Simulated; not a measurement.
# S8Pd2Sm4, a composed functional: a self-consistent calculation at fixed positions

Program: an electronic-structure code (development build), plane waves with its own PAW datasets. The cell is a known structure type with other elements put in, then strained and with its atoms displaced. It was generated, and needn't be a real material.

## Input

Lengths are in Å, energies in eV and positions fractional. Keys for the starting density, mixing and convergence are left out.

```yaml
crystal:
  lattice:
    - [-5.520253, 0.005141, 4.32634]
    - [5.520691, -0.009838, 4.326901]
    - [-0.008962, 6.78816, 4.322936]
  atoms:
    - { symbol: S, position: [0.969112, 0.538139, 0.763889] }
    - { symbol: S, position: [0.291467, 0.726707, 0.240149] }
    - { symbol: S, position: [0.335618, 0.267092, 0.234885] }
    - { symbol: S, position: [0.481877, 0.519568, 0.737366] }
    - { symbol: Pd, position: [0.97228, 0.998656, 0.014334] }
    - { symbol: Pd, position: [0.710213, 0.279468, 0.512181] }
    - { symbol: Sm, position: [0.907231, 0.811542, 0.464585] }
    - { symbol: Sm, position: [0.291516, 0.429863, 0.571926] }
    - { symbol: Sm, position: [0.59192, 0.193938, 0.962016] }
    - { symbol: Sm, position: [0.112819, 0.505496, 0.047665] }
    - { symbol: S, position: [0.775061, 0.147686, 0.208731] }
    - { symbol: S, position: [0.310618, 0.992964, 0.785792] }
    - { symbol: S, position: [0.821045, 0.99624, 0.76482] }
    - { symbol: S, position: [0.714007, 0.573318, 0.308868] }
kpoints:
  mp_grid: { grid: [3, 3, 3], shift: [0.0, 0.0, 0.5] }
magnetization:
  spin_polarized: false
scf:
  occupations: { method: fermi_dirac }
  lower_state_search: "off"
hamiltonian:
  pseudopotentials: { kind: paw }
  xc:
    exchange: { pbe: { weight: 1.0, kappa: 0.804, mu: 0.1519 } }
    correlation: lda
basis:
  ecutwfc: 420
```

## Result

- Free energy: -54137.6929 eV per cell, -3866.9781 eV per atom (its zero depends on the PAW datasets)
- Energy extrapolated to zero smearing: -54136.3109 eV per cell
- Valence electrons: 148
- k-points at the start of the run: 14
- Spin: not polarised

Electrons near each atom are the smooth valence density's integral over a sphere (radii in Å: S 1.32, Pd 1.40, Sm 1.40). The spheres may overlap, only waves up to 11 Å⁻¹ are summed, and the values aren't ionic charges.

| Atom | Electrons |
|---|---|
| S 1 | 5.45 |
| S 2 | 5.27 |
| S 3 | 5.25 |
| S 4 | 5.57 |
| Pd 5 | 17.21 |
| Pd 6 | 17.31 |
| Sm 7 | 13.63 |
| Sm 8 | 13.88 |
| Sm 9 | 13.75 |
| Sm 10 | 13.69 |
| S 11 | 5.44 |
| S 12 | 5.23 |
| S 13 | 5.21 |
| S 14 | 5.53 |

Long-wave Fourier components of the smooth valence density, as its integral over the cell times exp(-iG·r), in electrons:

| h k l | d, Å | Re | Im |
|---|---|---|---|
| 0 0 1 | 6.790 | 2.69 | 2.31 |
| 0 1 0 | 6.095 | -5.26 | -20.7 |
| 1 0 1 | 6.090 | 13.4 | -17.9 |
| 1 0 0 | 6.086 | 14.4 | 12.2 |
| 0 1 1 | 6.082 | 26.0 | -5.07 |
| 1 -1 0 | 5.521 | -0.08 | -2.49 |
| 1 1 1 | 4.327 | -3.97 | -0.09 |
| 1 -1 1 | 4.289 | -8.55 | 8.40 |
| 1 -1 -1 | 4.278 | -7.97 | 8.03 |
| 0 1 -1 | 3.775 | 12.3 | -1.98 |
| 1 0 2 | 3.772 | 1.80 | 10.2 |
| 1 0 -1 | 3.769 | 8.89 | -3.60 |
| 0 1 2 | 3.766 | -3.17 | -1.95 |
| 1 1 0 | 3.651 | 20.4 | 40.0 |

This state isn't known to be the ground state.
